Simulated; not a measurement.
# O4Hg2Cs4, PBE: a self-consistent calculation at fixed positions

Program: an electronic-structure code (development build), plane waves with its own PAW datasets. The cell is a slab in vacuum. It was generated, and needn't be a real material.

## Input

Lengths are in Å, energies in eV and positions fractional. Keys for the starting density, mixing and convergence are left out.

```yaml
crystal:
  lattice:
    - [7.713136, 0.0, 0.0]
    - [1.255463, 4.138998, 0.0]
    - [0.0, 0.0, 21.02504788]
  atoms:
    - { symbol: O, position: [0.678839, 0.139684, 0.37440218] }
    - { symbol: O, position: [0.500983, 0.235224, 0.56861877] }
    - { symbol: O, position: [0.180101, 0.906369, 0.42499258] }
    - { symbol: O, position: [0.990407, 0.081573, 0.61825488] }
    - { symbol: Hg, position: [0.906499, 0.042497, 0.39783709] }
    - { symbol: Hg, position: [0.737492, 0.201228, 0.58123486] }
    - { symbol: Cs, position: [0.275815, 0.322016, 0.33753602] }
    - { symbol: Cs, position: [0.143098, 0.463734, 0.52905261] }
    - { symbol: Cs, position: [0.550952, 0.74585, 0.46855348] }
    - { symbol: Cs, position: [0.375468, 0.865575, 0.66246398] }
kpoints:
  mp_grid: { grid: [3, 4, 1], shift: [0.0, 0.0, 0.0] }
magnetization:
  spin_polarized: false
scf:
  occupations: { method: fermi_dirac }
hamiltonian:
  pseudopotentials: { kind: paw }
  xc: pbe
basis:
  ecutwfc: 420
efield:
  axis: 3
  dipole_correction: true
```

## Result

- Free energy: -52577.5087 eV per cell, -5257.7509 eV per atom (its zero depends on the PAW datasets)
- Energy extrapolated to zero smearing: -52577.5085 eV per cell
- Valence electrons: 100
- k-points at the start of the run: 7
- Spin: not polarised

Electrons near each atom are the smooth valence density's integral over a sphere (radii in Å: O 0.95, Hg 1.40, Cs 1.40). The spheres may overlap, only waves up to 11 Å⁻¹ are summed, and the values aren't ionic charges.

| Atom | Electrons |
|---|---|
| O 1 | 5.74 |
| O 2 | 5.73 |
| O 3 | 5.55 |
| O 4 | 5.52 |
| Hg 5 | 19.18 |
| Hg 6 | 19.12 |
| Cs 7 | 6.70 |
| Cs 8 | 6.73 |
| Cs 9 | 6.73 |
| Cs 10 | 6.69 |

Long-wave Fourier components of the smooth valence density, as its integral over the cell times exp(-iG·r), in electrons:

| h k l | d, Å | Re | Im |
|---|---|---|---|
| 0 0 1 | 21.025 | -79.0 | -2.73 |
| 0 0 2 | 10.512 | 31.1 | 2.56 |
| 1 0 0 | 7.381 | 5.25 | 13.1 |
| 0 0 3 | 7.008 | 13.2 | 1.26 |
| 1 0 1 | 6.964 | -6.78 | -21.8 |
| 1 0 -1 | 6.964 | -2.89 | -4.98 |
| 1 0 2 | 6.041 | 6.17 | 23.1 |
| 1 0 -2 | 6.041 | -1.85 | -1.74 |
| 0 0 4 | 5.256 | -34.2 | -6.86 |
| 1 0 3 | 5.082 | -2.24 | -11.4 |
| 1 0 -3 | 5.082 | 10.7 | 11.0 |
| 1 0 4 | 4.282 | -2.63 | -7.59 |
| 1 0 -4 | 4.282 | -20.7 | -21.8 |
| 0 0 5 | 4.205 | 33.4 | 11.0 |

This state isn't known to be the ground state.
